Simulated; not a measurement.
# Sn2F8, r2SCAN: a self-consistent calculation at fixed positions

Program: an electronic-structure code (development build), plane waves with its own PAW datasets. The cell is disordered. It was generated, and needn't be a real material.

## Input

Lengths are in Å, energies in eV and positions fractional. Keys for the starting density, mixing and convergence are left out.

```yaml
crystal:
  lattice:
    - [5.337137, -0.089016, 0.892833]
    - [-0.931547, 5.543866, -1.133874]
    - [-0.701799, -0.857932, 5.909968]
  atoms:
    - { symbol: Sn, position: [0.107359, 0.854803, 0.422903] }
    - { symbol: Sn, position: [0.516518, 0.442304, 0.447033] }
    - { symbol: F, position: [0.061274, 0.326191, 0.158117] }
    - { symbol: F, position: [0.765127, 0.162738, 0.86158] }
    - { symbol: F, position: [0.365027, 0.139691, 0.96818] }
    - { symbol: F, position: [0.607591, 0.938021, 0.224306] }
    - { symbol: F, position: [0.941032, 0.912294, 0.992882] }
    - { symbol: F, position: [0.335192, 0.736009, 0.923779] }
    - { symbol: F, position: [0.157203, 0.331994, 0.794613] }
    - { symbol: F, position: [0.641617, 0.530241, 0.971661] }
kpoints:
  mp_grid: { grid: [4, 4, 3], shift: [0.0, 0.0, 0.5] }
magnetization:
  spin_polarized: false
scf:
  occupations: { method: fermi_dirac }
  lower_state_search: "off"
hamiltonian:
  pseudopotentials: { kind: paw }
  xc: r2scan
basis:
  ecutwfc: 500
```

## Result

- Free energy: -18533.8067 eV per cell, -1853.3807 eV per atom (its zero depends on the PAW datasets)
- Energy extrapolated to zero smearing: -18533.6095 eV per cell
- Valence electrons: 84
- k-points at the start of the run: 26
- Spin: not polarised

Electrons near each atom are the smooth valence density's integral over a sphere (radii in Å: Sn 1.40, F 0.96). The spheres may overlap, only waves up to 11 Å⁻¹ are summed, and the values aren't ionic charges.

| Atom | Electrons |
|---|---|
| Sn 1 | 11.62 |
| Sn 2 | 11.62 |
| F 3 | 6.51 |
| F 4 | 6.39 |
| F 5 | 6.40 |
| F 6 | 6.52 |
| F 7 | 6.43 |
| F 8 | 6.42 |
| F 9 | 6.47 |
| F 10 | 6.43 |

Long-wave Fourier components of the smooth valence density, as its integral over the cell times exp(-iG·r), in electrons:

| h k l | d, Å | Re | Im |
|---|---|---|---|
| 0 0 1 | 5.709 | 15.5 | -3.87 |
| 0 1 0 | 5.332 | 2.35 | -3.61 |
| 1 0 0 | 5.292 | -2.81 | -6.07 |
| 0 1 -1 | 4.689 | -0.54 | -2.16 |
| 1 -1 0 | 4.209 | 9.66 | -1.02 |
| 1 0 -1 | 3.915 | -0.85 | 3.33 |
| 1 0 1 | 3.848 | 3.26 | 4.53 |
| 1 -1 1 | 3.838 | -6.99 | 11.4 |
| 1 1 0 | 3.424 | 12.0 | 1.54 |
| 0 1 1 | 3.405 | 12.4 | -8.87 |
| 1 1 -1 | 3.253 | -12.0 | -9.23 |
| 1 -1 -1 | 3.066 | -0.80 | 11.9 |
| 0 1 -2 | 2.922 | 1.11 | 8.17 |
| 0 0 2 | 2.855 | 15.7 | 21.2 |

This state isn't known to be the ground state.
